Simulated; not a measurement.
# SnSe4Cu2Hg, PBE: a self-consistent calculation at fixed positions

Program: an electronic-structure code (development build), plane waves with its own PAW datasets. The cell matches entry 1531986 of the Crystallography Open Database, at 0.990 times its volume per atom.

## Input

Lengths are in Å, energies in eV and positions fractional. Keys for the starting density, mixing and convergence are left out.

```yaml
crystal:
  lattice:
    - [0.0, 5.810114, 0.0]
    - [5.810114, 0.0, 0.0]
    - [2.905057, 2.905057, -5.690648]
  atoms:
    - { symbol: Sn, position: [0.5, 0.5, 0.0] }
    - { symbol: Se, position: [0.3973, 0.3973, 0.7236] }
    - { symbol: Se, position: [0.6027, 0.1209, 0.2764] }
    - { symbol: Se, position: [0.8791, 0.8791, 0.7236] }
    - { symbol: Se, position: [0.1209, 0.6027, 0.2764] }
    - { symbol: Cu, position: [0.75, 0.25, 0.5] }
    - { symbol: Cu, position: [0.25, 0.75, 0.5] }
    - { symbol: Hg, position: [0.0, 0.0, 0.0] }
kpoints:
  mp_grid: { grid: [4, 4, 3], shift: [0.5, 0.5, 0.0] }
magnetization:
  spin_polarized: false
scf:
  occupations: { method: fermi_dirac }
  lower_state_search: "off"
hamiltonian:
  pseudopotentials: { kind: paw }
  xc: pbe
basis:
  ecutwfc: 420
```

## Result

- Free energy: -54966.2899 eV per cell, -6870.7862 eV per atom (its zero depends on the PAW datasets)
- Energy extrapolated to zero smearing: -54966.2843 eV per cell
- Valence electrons: 136
- k-points at the start of the run: 16
- Spin: not polarised

Electrons near each atom are the smooth valence density's integral over a sphere (radii in Å: Sn 1.40, Se 1.40, Cu 1.40, Hg 1.40). The spheres may overlap, only waves up to 11 Å⁻¹ are summed, and the values aren't ionic charges.

| Atom | Electrons |
|---|---|
| Sn 1 | 12.34 |
| Se 2 | 15.13 |
| Se 3 | 15.13 |
| Se 4 | 15.13 |
| Se 5 | 15.13 |
| Cu 6 | 18.61 |
| Cu 7 | 18.61 |
| Hg 8 | 18.59 |

Long-wave Fourier components of the smooth valence density, as its integral over the cell times exp(-iG·r), in electrons:

| h k l | d, Å | Re | Im |
|---|---|---|---|
| 0 0 1 | 5.691 | -15.4 | 0.00 |
| 0 1 0 | 5.175 | 3.55 | 0.00 |
| 0 1 1 | 5.175 | 3.55 | 0.00 |
| 1 0 0 | 5.175 | 3.55 | 0.00 |
| 1 0 1 | 5.175 | 3.55 | 0.00 |
| 1 1 1 | 4.108 | -7.20 | 0.00 |
| 1 -1 0 | 4.108 | -7.20 | 0.00 |
| 1 1 0 | 3.331 | 52.7 | 45.6 |
| 1 1 2 | 3.331 | 52.7 | -45.6 |
| 1 -1 1 | 3.331 | 52.7 | 45.6 |
| 1 -1 -1 | 3.331 | 52.7 | -45.6 |
| 0 1 -1 | 3.177 | 6.85 | 0.00 |
| 1 0 -1 | 3.177 | 6.85 | 0.00 |
| 0 1 2 | 3.177 | 6.85 | 0.00 |

This state isn't known to be the ground state.
